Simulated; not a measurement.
# C4Tb2, PBE: a self-consistent calculation at fixed positions

Program: an electronic-structure code (development build), plane waves with its own PAW datasets. The cell is strained, with displaced atoms. It was generated, and needn't be a real material.

## Input

Lengths are in Å, energies in eV and positions fractional. Keys for the starting density, mixing and convergence are left out.

```yaml
crystal:
  lattice:
    - [-1.881391, 5.625675, 3.133811]
    - [3.70007, -0.005557, -0.027286]
    - [1.870277, 1.888587, -3.164155]
  atoms:
    - { symbol: C, position: [0.20386, 0.406892, 0.392312] }
    - { symbol: C, position: [0.707143, 0.409945, 0.913604] }
    - { symbol: C, position: [0.302288, 0.592756, 0.104602] }
    - { symbol: C, position: [0.802583, 0.603585, 0.612194] }
    - { symbol: Tb, position: [0.004779, 0.984863, 0.994029] }
    - { symbol: Tb, position: [0.49721, 0.991256, 0.506201] }
kpoints:
  mp_grid: { grid: [3, 6, 5], shift: [0.0, 0.5, 0.5] }
magnetization:
  spin_polarized: false
scf:
  occupations: { method: fermi_dirac }
  lower_state_search: "off"
hamiltonian:
  pseudopotentials: { kind: paw }
  xc: pbe
basis:
  ecutwfc: 420
```

## Result

- Free energy: -20881.9446 eV per cell, -3480.3241 eV per atom (its zero depends on the PAW datasets)
- Energy extrapolated to zero smearing: -20881.1745 eV per cell
- Valence electrons: 54
- k-points at the start of the run: 45
- Spin: not polarised

Electrons near each atom are the smooth valence density's integral over a sphere (radii in Å: C 1.06, Tb 1.40). The spheres may overlap, only waves up to 11 Å⁻¹ are summed, and the values aren't ionic charges.

| Atom | Electrons |
|---|---|
| C 1 | 4.42 |
| C 2 | 4.32 |
| C 3 | 4.42 |
| C 4 | 4.31 |
| Tb 5 | 16.86 |
| Tb 6 | 16.86 |

Long-wave Fourier components of the smooth valence density, as its integral over the cell times exp(-iG·r), in electrons:

| h k l | d, Å | Re | Im |
|---|---|---|---|
| 1 0 0 | 6.427 | 0.08 | -0.77 |
| 0 0 1 | 3.672 | 0.30 | 0.80 |
| 1 0 1 | 3.236 | 16.3 | 0.33 |
| 0 1 1 | 3.219 | -0.77 | 1.52 |
| 2 0 0 | 3.213 | 16.1 | 0.12 |
| 1 -1 -1 | 3.209 | 16.2 | -2.23 |
| 1 -1 0 | 3.205 | 0.07 | -1.01 |
| 0 1 0 | 3.168 | 15.9 | 2.00 |
| 1 0 -1 | 3.143 | 26.9 | -0.11 |
| 2 -1 0 | 2.640 | 29.2 | -2.07 |
| 1 1 1 | 2.632 | 29.2 | 0.74 |
| 2 -1 -1 | 2.616 | 0.07 | -2.18 |
| 1 1 0 | 2.579 | -0.13 | 0.00 |
| 2 0 1 | 2.460 | -0.40 | -0.05 |

This state isn't known to be the ground state.
